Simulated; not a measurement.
# ScV2O8K3, PBE: a self-consistent calculation at fixed positions

Program: an electronic-structure code (development build), plane waves with its own PAW datasets. The cell is strained, with displaced atoms. It was generated, and needn't be a real material.

## Input

Lengths are in Å, energies in eV and positions fractional. Keys for the starting density, mixing and convergence are left out.

```yaml
crystal:
  lattice:
    - [5.78644288, -0.08365689, 0.09440752]
    - [-2.96567048, 5.04831629, 0.05310759]
    - [0.12242938, 0.1502098, 7.4258102]
  atoms:
    - { symbol: Sc, position: [0.00611578, 0.0072442, 0.50630844] }
    - { symbol: V, position: [0.68021441, 0.33974209, 0.74353812], spin: 2.0 }
    - { symbol: V, position: [0.34490984, 0.68149149, 0.25061289], spin: 2.0 }
    - { symbol: O, position: [0.66868098, 0.33507602, 0.96817275] }
    - { symbol: O, position: [0.3251446, 0.65876774, 0.0292835] }
    - { symbol: O, position: [0.3336813, 0.16729898, 0.66396636] }
    - { symbol: O, position: [0.82193872, 0.16727735, 0.66731067] }
    - { symbol: O, position: [0.8199975, 0.65131521, 0.66613899] }
    - { symbol: O, position: [0.1658376, 0.33549538, 0.33313582] }
    - { symbol: O, position: [0.17296469, 0.83194057, 0.33916304] }
    - { symbol: O, position: [0.65986849, 0.83101465, 0.34180124] }
    - { symbol: K, position: [0.67526101, 0.34228331, 0.31300927] }
    - { symbol: K, position: [0.3389145, 0.6599411, 0.68249386] }
    - { symbol: K, position: [0.99595895, 0.98952002, 0.99417323] }
kpoints:
  mp_grid: { grid: [4, 4, 3], shift: [0.0, 0.0, 0.0] }
magnetization:
  spin_polarized: true
scf:
  occupations: { method: fermi_dirac }
hamiltonian:
  pseudopotentials: { kind: paw }
  xc: pbe
basis:
  ecutwfc: 420
```

## Result

- Free energy: -17129.1723 eV per cell, -1223.5123 eV per atom (its zero depends on the PAW datasets)
- Energy extrapolated to zero smearing: -17129.1723 eV per cell
- Valence electrons: 112
- k-points at the start of the run: 26
- Spin: collinear, with every site's spin moment under 0.01 μB

Electrons near each atom are the smooth valence density's integral over a sphere (radii in Å: Sc 1.40, V 1.40, O 0.95, K 1.40). The spheres may overlap, only waves up to 11 Å⁻¹ are summed, and the values aren't ionic charges.

| Atom | Electrons |
|---|---|
| Sc 1 | 10.03 |
| V 2 | 14.98 |
| V 3 | 14.56 |
| O 4 | 5.68 |
| O 5 | 5.69 |
| O 6 | 5.69 |
| O 7 | 5.77 |
| O 8 | 5.81 |
| O 9 | 5.69 |
| O 10 | 5.71 |
| O 11 | 5.73 |
| K 12 | 7.88 |
| K 13 | 7.89 |
| K 14 | 7.81 |

Long-wave Fourier components of the smooth valence density, as its integral over the cell times exp(-iG·r), in electrons:

| h k l | d, Å | Re | Im |
|---|---|---|---|
| 0 0 1 | 7.418 | -15.1 | 0.86 |
| 1 -1 0 | 5.072 | -3.05 | 0.16 |
| 0 1 0 | 5.002 | -3.12 | 0.40 |
| 1 0 0 | 4.942 | -2.67 | 0.99 |
| 0 1 1 | 4.228 | 10.7 | 0.01 |
| 1 0 1 | 4.209 | -22.7 | 1.04 |
| 1 -1 1 | 4.204 | 10.0 | 0.53 |
| 1 -1 -1 | 4.170 | -22.6 | -0.97 |
| 0 1 -1 | 4.071 | -23.4 | 1.24 |
| 1 0 -1 | 4.023 | 11.4 | -0.95 |
| 0 0 2 | 3.709 | -18.3 | -0.54 |
| 0 1 2 | 3.039 | 17.9 | 0.92 |
| 1 0 2 | 3.039 | 15.1 | -0.65 |
| 1 -1 2 | 3.007 | 18.7 | -0.32 |

This state isn't known to be the ground state.
